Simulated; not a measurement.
# Sr2I2S4, r2SCAN0: a self-consistent calculation at fixed positions

Program: an electronic-structure code (development build), plane waves with its own PAW datasets. The cell is a known structure type with other elements put in, then strained and with its atoms displaced. It was generated, and needn't be a real material.

## Input

Lengths are in Å, energies in eV and positions fractional. Keys for the starting density, mixing and convergence are left out.

```yaml
crystal:
  lattice:
    - [4.330086, -0.03636, 0.002581]
    - [-0.040915, 5.185755, -0.182168]
    - [0.00572, -0.358792, 10.265349]
  atoms:
    - { symbol: Sr, position: [0.107575, 0.714915, 0.320665] }
    - { symbol: Sr, position: [0.715151, 0.244087, 0.67645] }
    - { symbol: I, position: [0.758971, 0.296739, 0.095679] }
    - { symbol: I, position: [0.245001, 0.746882, 0.923552] }
    - { symbol: S, position: [0.768634, 0.748111, 0.067959] }
    - { symbol: S, position: [0.262064, 0.294739, 0.957407] }
    - { symbol: S, position: [0.699167, 0.254156, 0.349305] }
    - { symbol: S, position: [0.224471, 0.748155, 0.675508] }
kpoints:
  mp_grid: { grid: [3, 2, 1], shift: [0, 0, 0] }
magnetization:
  spin_polarized: false
scf:
  occupations: { method: fermi_dirac }
hamiltonian:
  pseudopotentials: { kind: paw }
  xc: r2scan0
basis:
  ecutwfc: 500
```

## Result

The hybrid ran on the mesh above. Its free energy and density were then corrected to a 4×4×2 mesh, by adding the change that an r2SCAN run showed between the two meshes.

- Free energy: -25788.7300 eV per cell, -3223.5912 eV per atom (its zero depends on the PAW datasets)
- Valence electrons: 78
- k-points at the start of the run: 4
- Spin: not polarised

Electrons near each atom are the smooth valence density's integral over a sphere (radii in Å: Sr 1.40, I 1.40, S 1.32). The spheres may overlap, only waves up to 11 Å⁻¹ are summed, and the values aren't ionic charges.

| Atom | Electrons |
|---|---|
| Sr 1 | 7.92 |
| Sr 2 | 7.86 |
| I 3 | 15.21 |
| I 4 | 15.18 |
| S 5 | 5.51 |
| S 6 | 5.46 |
| S 7 | 5.29 |
| S 8 | 5.28 |

Long-wave Fourier components of the smooth valence density, as its integral over the cell times exp(-iG·r), in electrons:

| h k l | d, Å | Re | Im |
|---|---|---|---|
| 0 0 1 | 10.246 | 24.2 | -2.16 |
| 0 1 0 | 5.176 | -7.12 | 0.58 |
| 0 0 2 | 5.123 | 6.76 | -2.13 |
| 0 1 -1 | 4.756 | 2.18 | -1.37 |
| 0 1 1 | 4.495 | -10.0 | 5.29 |
| 1 0 0 | 4.330 | 4.29 | 2.11 |
| 1 0 1 | 3.989 | 13.0 | -6.83 |
| 1 0 -1 | 3.988 | -12.9 | 1.99 |
| 0 1 -2 | 3.776 | 16.6 | -0.38 |
| 0 1 2 | 3.520 | -18.9 | 2.25 |
| 0 0 3 | 3.416 | 18.5 | -1.76 |
| 1 -1 0 | 3.348 | -30.6 | -8.20 |
| 1 0 2 | 3.307 | 22.5 | -1.06 |
| 1 0 -2 | 3.306 | -25.4 | -4.99 |

This state isn't known to be the ground state.
